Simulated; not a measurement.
# Mn6Sb6S12Br6, PBE: a self-consistent calculation at fixed positions

Program: an electronic-structure code (development build), plane waves with its own PAW datasets. The cell is a slab in vacuum. It was generated, and needn't be a real material.

## Input

Lengths are in Å, energies in eV and positions fractional. Keys for the starting density, mixing and convergence are left out.

```yaml
crystal:
  lattice:
    - [9.557214, 0.0, 0.0]
    - [-0.060578, 3.864782, 0.0]
    - [0.0, 0.0, 29.140943]
  atoms:
    - { symbol: Mn, position: [0.493422, 0.555955, 0.202222] }
    - { symbol: Mn, position: [0.495008, 0.043219, 0.42638] }
    - { symbol: Mn, position: [0.498395, 0.550441, 0.634405] }
    - { symbol: Sb, position: [0.801321, 0.009796, 0.119207] }
    - { symbol: Sb, position: [0.795228, 0.509529, 0.333958] }
    - { symbol: Sb, position: [0.796182, 0.98641, 0.548987] }
    - { symbol: Sb, position: [0.181124, 0.531826, 0.068521] }
    - { symbol: Sb, position: [0.175958, 0.046546, 0.288537] }
    - { symbol: Sb, position: [0.20066, 0.513954, 0.509565] }
    - { symbol: S, position: [0.770829, 0.542456, 0.174049] }
    - { symbol: S, position: [0.751076, 0.015941, 0.387974] }
    - { symbol: S, position: [0.757541, 0.484835, 0.601477] }
    - { symbol: S, position: [0.251681, 0.077347, 0.01982] }
    - { symbol: S, position: [0.247453, 0.5681, 0.234912] }
    - { symbol: S, position: [0.232698, 0.005595, 0.452806] }
    - { symbol: Br, position: [0.435442, 0.05692, 0.142597] }
    - { symbol: Br, position: [0.416017, 0.53775, 0.361658] }
    - { symbol: Br, position: [0.429343, 0.004876, 0.580336] }
    - { symbol: Br, position: [0.574714, 0.492948, 0.043536] }
    - { symbol: Br, position: [0.56929, 0.044839, 0.260841] }
    - { symbol: Br, position: [0.562128, 0.526879, 0.478833] }
    - { symbol: S, position: [0.031644, 0.047092, 0.137497] }
    - { symbol: S, position: [0.049776, 0.53712, 0.357814] }
    - { symbol: S, position: [0.043038, 0.045958, 0.582469] }
    - { symbol: S, position: [0.938092, 0.542071, 0.046705] }
    - { symbol: S, position: [0.965866, 0.028566, 0.263543] }
    - { symbol: S, position: [0.935787, 0.565367, 0.483396] }
    - { symbol: Mn, position: [0.988241, 0.472867, 0.202837] }
    - { symbol: Mn, position: [0.981032, 0.036818, 0.418671] }
    - { symbol: Mn, position: [0.989767, 0.494829, 0.641866] }
kpoints:
  mp_grid: { grid: [2, 5, 1], shift: [0.5, 0.5, 0.0] }
magnetization:
  spin_polarized: false
scf:
  occupations: { method: fermi_dirac }
  lower_state_search: "off"
hamiltonian:
  pseudopotentials: { kind: paw }
  xc: pbe
basis:
  ecutwfc: 420
```

## Result

- Free energy: -89815.1706 eV per cell, -2993.8390 eV per atom (its zero depends on the PAW datasets)
- Energy extrapolated to zero smearing: -89814.2655 eV per cell
- Valence electrons: 294
- k-points at the start of the run: 5
- Spin: not polarised

Electrons near each atom are the smooth valence density's integral over a sphere (radii in Å: Mn 1.40, Sb 1.40, S 1.32, Br 1.40). The spheres may overlap, only waves up to 11 Å⁻¹ are summed, and the values aren't ionic charges.

| Atom | Electrons |
|---|---|
| Mn 1 | 14.01 |
| Mn 2 | 14.05 |
| Mn 3 | 13.97 |
| Sb 4 | 13.09 |
| Sb 5 | 12.95 |
| Sb 6 | 13.00 |
| Sb 7 | 13.08 |
| Sb 8 | 13.25 |
| Sb 9 | 12.90 |
| S 10 | 5.43 |
| S 11 | 5.36 |
| S 12 | 5.36 |
| S 13 | 5.22 |
| S 14 | 5.29 |
| S 15 | 5.28 |
| Br 16 | 5.98 |
| Br 17 | 6.00 |
| Br 18 | 6.05 |
| Br 19 | 5.87 |
| Br 20 | 6.03 |
| Br 21 | 6.07 |
| S 22 | 5.36 |
| S 23 | 5.22 |
| S 24 | 5.20 |
| S 25 | 5.14 |
| S 26 | 5.54 |
| S 27 | 5.18 |
| Mn 28 | 14.23 |
| Mn 29 | 14.09 |
| Mn 30 | 13.94 |

Long-wave Fourier components of the smooth valence density, as its integral over the cell times exp(-iG·r), in electrons:

| h k l | d, Å | Re | Im |
|---|---|---|---|
| 0 0 1 | 29.141 | -70.9 | -104 |
| 0 0 2 | 14.570 | 20.6 | -53.7 |
| 0 0 3 | 9.714 | -6.39 | 3.13 |
| 1 0 0 | 9.556 | 27.1 | 4.80 |
| 1 0 1 | 9.080 | -2.98 | -21.8 |
| 1 0 -1 | 9.080 | -0.98 | 4.31 |
| 1 0 2 | 7.991 | 7.85 | -10.2 |
| 1 0 -2 | 7.991 | -6.74 | -1.16 |
| 0 0 4 | 7.285 | -23.3 | -3.42 |
| 1 0 3 | 6.812 | 2.72 | -4.82 |
| 1 0 -3 | 6.812 | 3.70 | -1.07 |
| 0 0 5 | 5.828 | 25.5 | -31.6 |
| 1 0 4 | 5.794 | -2.69 | -51.2 |
| 1 0 -4 | 5.794 | 0.77 | -17.8 |

This state isn't known to be the ground state.
